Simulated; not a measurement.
# Tl2CdGeGa4, PBE: a self-consistent calculation at fixed positions

Program: an electronic-structure code (development build), plane waves with its own PAW datasets. The cell is a known structure type with other elements put in, at an estimated volume. It was generated, and needn't be a real material.

## Input

Lengths are in Å, energies in eV and positions fractional. Keys for the starting density, mixing and convergence are left out.

```yaml
crystal:
  lattice:
    - [-3.83602, 3.83602, 3.238822]
    - [3.83602, -3.83602, 3.238822]
    - [3.83602, 3.83602, -3.238822]
  atoms:
    - { symbol: Tl, position: [0.5, 0.0, 0.5] }
    - { symbol: Tl, position: [0.0, 0.5, 0.5] }
    - { symbol: Cd, position: [0.5, 0.5, 0.0] }
    - { symbol: Ge, position: [0.0, 0.0, 0.0] }
    - { symbol: Ga, position: [0.94972, 0.94972, 0.34988] }
    - { symbol: Ga, position: [0.05028, 0.40016, 0.0] }
    - { symbol: Ga, position: [0.59984, 0.59984, 0.65012] }
    - { symbol: Ga, position: [0.40016, 0.05028, 0.0] }
kpoints:
  mp_grid: { grid: [4, 4, 4], shift: [0.0, 0.0, 0.0] }
magnetization:
  spin_polarized: false
scf:
  occupations: { method: gaussian, width: 0.1042 }
  lower_state_search: "off"
hamiltonian:
  pseudopotentials: { kind: paw }
  xc: pbe
basis:
  ecutwfc: 420
```

## Result

- Free energy: -50567.2416 eV per cell, -6320.9052 eV per atom (its zero depends on the PAW datasets)
- Energy extrapolated to zero smearing: -50567.2277 eV per cell
- Valence electrons: 112
- k-points at the start of the run: 13
- Spin: not polarised

Electrons near each atom are the smooth valence density's integral over a sphere (radii in Å: Tl 1.40, Cd 1.40, Ge 1.40, Ga 1.40). The spheres may overlap, only waves up to 11 Å⁻¹ are summed, and the values aren't ionic charges.

| Atom | Electrons |
|---|---|
| Tl 1 | 11.27 |
| Tl 2 | 11.27 |
| Cd 3 | 18.92 |
| Ge 4 | 13.18 |
| Ga 5 | 11.87 |
| Ga 6 | 11.87 |
| Ga 7 | 11.87 |
| Ga 8 | 11.87 |

Long-wave Fourier components of the smooth valence density, as its integral over the cell times exp(-iG·r), in electrons:

| h k l | d, Å | Re | Im |
|---|---|---|---|
| 0 0 1 | 5.425 | 18.2 | 0.00 |
| 1 -1 0 | 5.425 | 18.2 | 0.00 |
| 0 1 0 | 4.949 | -1.90 | 0.00 |
| 0 1 -1 | 4.949 | -1.90 | 0.00 |
| 1 0 0 | 4.949 | -1.90 | 0.00 |
| 1 0 -1 | 4.949 | -1.90 | 0.00 |
| 1 -1 1 | 3.836 | 19.7 | 0.00 |
| 1 -1 -1 | 3.836 | 19.7 | 0.00 |
| 1 1 -1 | 3.239 | 3.35 | 0.00 |
| 1 0 1 | 3.032 | -5.27 | -25.9 |
| 0 1 1 | 3.032 | -5.27 | -25.9 |
| 0 1 -2 | 3.032 | -5.27 | -25.9 |
| 1 0 -2 | 3.032 | -5.27 | -25.9 |
| 1 -2 0 | 3.032 | -5.27 | -25.9 |

This state isn't known to be the ground state.
